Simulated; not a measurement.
# Cu2Ce2Sn2, LDA with spin-orbit coupling: a self-consistent calculation at fixed positions

Program: an electronic-structure code (development build), plane waves with its own PAW datasets. The cell matches entry 1528232 of the Crystallography Open Database, at 1.017 times its volume per atom.

## Input

Lengths are in Å, energies in eV and positions fractional. Keys for the starting density, mixing and convergence are left out.

```yaml
crystal:
  lattice:
    - [2.304485, 3.991481, 0.0]
    - [-2.304485, 3.991481, 0.0]
    - [0.0, 0.0, 7.909569]
  atoms:
    - { symbol: Cu, position: [0.3333, 0.3334, 0.25], spin: 1, spin_axis: [0.5, 0.86603, 0.0] }
    - { symbol: Cu, position: [0.6666, 0.6667, 0.75], spin: 1, spin_axis: [0.5, 0.86603, 0.0] }
    - { symbol: Ce, position: [0.0, 0.0, 0.0], spin: 1, spin_axis: [0.5, 0.86603, 0.0] }
    - { symbol: Ce, position: [0.0, 0.0, 0.5], spin: 1, spin_axis: [0.5, 0.86603, 0.0] }
    - { symbol: Sn, position: [0.3333, 0.3334, 0.75] }
    - { symbol: Sn, position: [0.6666, 0.6667, 0.25] }
kpoints:
  mp_grid: { grid: [5, 5, 3], shift: [0.0, 0.0, 0.0] }
magnetization:
  noncollinear: true
  spin_orbit: true
scf:
  occupations: { method: fermi_dirac }
hamiltonian:
  pseudopotentials: { kind: paw_fr }
  xc: lda
basis:
  ecutwfc: 420
```

## Result

- Free energy: -37684.3531 eV per cell, -6280.7255 eV per atom (its zero depends on the PAW datasets)
- Energy extrapolated to zero smearing: -37684.1147 eV per cell
- Valence electrons: 90
- k-points at the start of the run: 39
- Spin: spinor wavefunctions
- Total spin moment of the cell: about (0.7, 1.2, 0.0) μB

Electrons near each atom are the smooth valence density's integral over a sphere (radii in Å: Cu 1.40, Ce 1.40, Sn 1.40). The spheres may overlap, only waves up to 11 Å⁻¹ are summed, and the values aren't ionic charges. The spin moments are the program's own, under a smooth weight round each atom that overlaps its neighbours', so an atom can show some of a neighbour's spin and they needn't add up to the total.

| Atom | Electrons | Spin moment (x, y, z), μB |
|---|---|---|
| Cu 1 | 18.46 | 0.00, 0.00, 0.00 |
| Cu 2 | 18.46 | 0.00, 0.00, 0.00 |
| Ce 3 | 9.25 | 0.29, 0.50, 0.00 |
| Ce 4 | 9.25 | 0.29, 0.50, 0.00 |
| Sn 5 | 12.51 | 0.00, -0.01, 0.00 |
| Sn 6 | 12.51 | 0.00, -0.01, 0.00 |

Long-wave Fourier components of the smooth valence density, as its integral over the cell times exp(-iG·r), in electrons:

| h k l | d, Å | Re | Im |
|---|---|---|---|
| 0 1 0 | 3.991 | -13.0 | 0.01 |
| 1 0 0 | 3.991 | -12.9 | -0.01 |
| 1 1 0 | 3.991 | -12.9 | 0.00 |
| 0 0 2 | 3.955 | -39.1 | 0.00 |
| 0 1 1 | 3.563 | -10.8 | 0.00 |
| 0 1 -1 | 3.563 | 10.8 | 0.00 |
| 1 0 1 | 3.563 | -10.8 | 0.00 |
| 1 0 -1 | 3.563 | 10.8 | 0.00 |
| 1 1 1 | 3.563 | 10.8 | 0.00 |
| 1 1 -1 | 3.563 | -10.8 | 0.00 |
| 0 1 2 | 2.809 | 29.8 | -0.01 |
| 0 1 -2 | 2.809 | 29.8 | -0.01 |
| 1 0 2 | 2.809 | 29.8 | 0.01 |
| 1 0 -2 | 2.809 | 29.8 | 0.01 |

This state isn't known to be the ground state. An open f shell has many self-consistent states, and a run often ends in a higher one.
